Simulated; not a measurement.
# SrTiO3, a composed functional: a self-consistent calculation at fixed positions

Program: an electronic-structure code (development build), plane waves with its own PAW datasets. The cell matches entry 1512124 of the Crystallography Open Database, at 0.997 times its volume per atom.

## Input

Lengths are in Å, energies in eV and positions fractional. Keys for the starting density, mixing and convergence are left out.

```yaml
crystal:
  lattice:
    - [3.895437, 0.0, 0.0]
    - [0.0, 3.895437, 0.0]
    - [0.0, 0.0, 3.895437]
  atoms:
    - { symbol: Sr, position: [0.5, 0.5, 0.5] }
    - { symbol: Ti, position: [0.0, 0.0, 0.0], spin: 1.0 }
    - { symbol: O, position: [0.5, 0.0, 0.0] }
    - { symbol: O, position: [0.0, 0.5, 0.0] }
    - { symbol: O, position: [0.0, 0.0, 0.5] }
kpoints:
  mp_grid: { grid: [3, 3, 3], shift: [0, 0, 0] }
magnetization:
  spin_polarized: true
scf:
  occupations: { method: fermi_dirac, width: 0.0209 }
hamiltonian:
  pseudopotentials: { kind: paw }
  xc:
    exchange: hjs_pbesol
    correlation: pbesol
    exx: { coeff: 0.308, omega: 0.153 }
basis:
  ecutwfc: 420
```

## Result

The hybrid ran on the mesh above. Its free energy and density were then corrected to a 5×5×5 mesh, by adding the change that a PBEsol run showed between the two meshes.

- Free energy: -7694.2365 eV per cell, -1538.8473 eV per atom (its zero depends on the PAW datasets)
- Valence electrons: 40
- k-points at the start of the run: 4
- Spin: collinear, with every site's spin moment under 0.01 μB

Electrons near each atom are the smooth valence density's integral over a sphere (radii in Å: Sr 1.40, Ti 1.40, O 0.95). The spheres may overlap, only waves up to 11 Å⁻¹ are summed, and the values aren't ionic charges.

| Atom | Electrons |
|---|---|
| Sr 1 | 8.04 |
| Ti 2 | 12.02 |
| O 3 | 5.79 |
| O 4 | 5.79 |
| O 5 | 5.79 |

Long-wave Fourier components of the smooth valence density, as its integral over the cell times exp(-iG·r), in electrons:

| h k l | d, Å | Re | Im |
|---|---|---|---|
| 0 0 1 | 3.895 | 7.56 | 0.00 |
| 0 1 0 | 3.895 | 7.56 | 0.00 |
| 1 0 0 | 3.895 | 7.56 | 0.00 |
| 0 1 1 | 2.755 | 6.44 | 0.00 |
| 0 1 -1 | 2.755 | 6.44 | 0.00 |
| 1 0 1 | 2.755 | 6.44 | 0.00 |
| 1 0 -1 | 2.755 | 6.44 | 0.00 |
| 1 1 0 | 2.755 | 6.44 | 0.00 |
| 1 -1 0 | 2.755 | 6.44 | 0.00 |
| 1 1 1 | 2.249 | -8.21 | 0.00 |
| 1 1 -1 | 2.249 | -8.21 | 0.00 |
| 1 -1 1 | 2.249 | -8.21 | 0.00 |
| 1 -1 -1 | 2.249 | -8.21 | 0.00 |
| 0 0 2 | 1.948 | 15.5 | 0.00 |

This state isn't known to be the ground state.
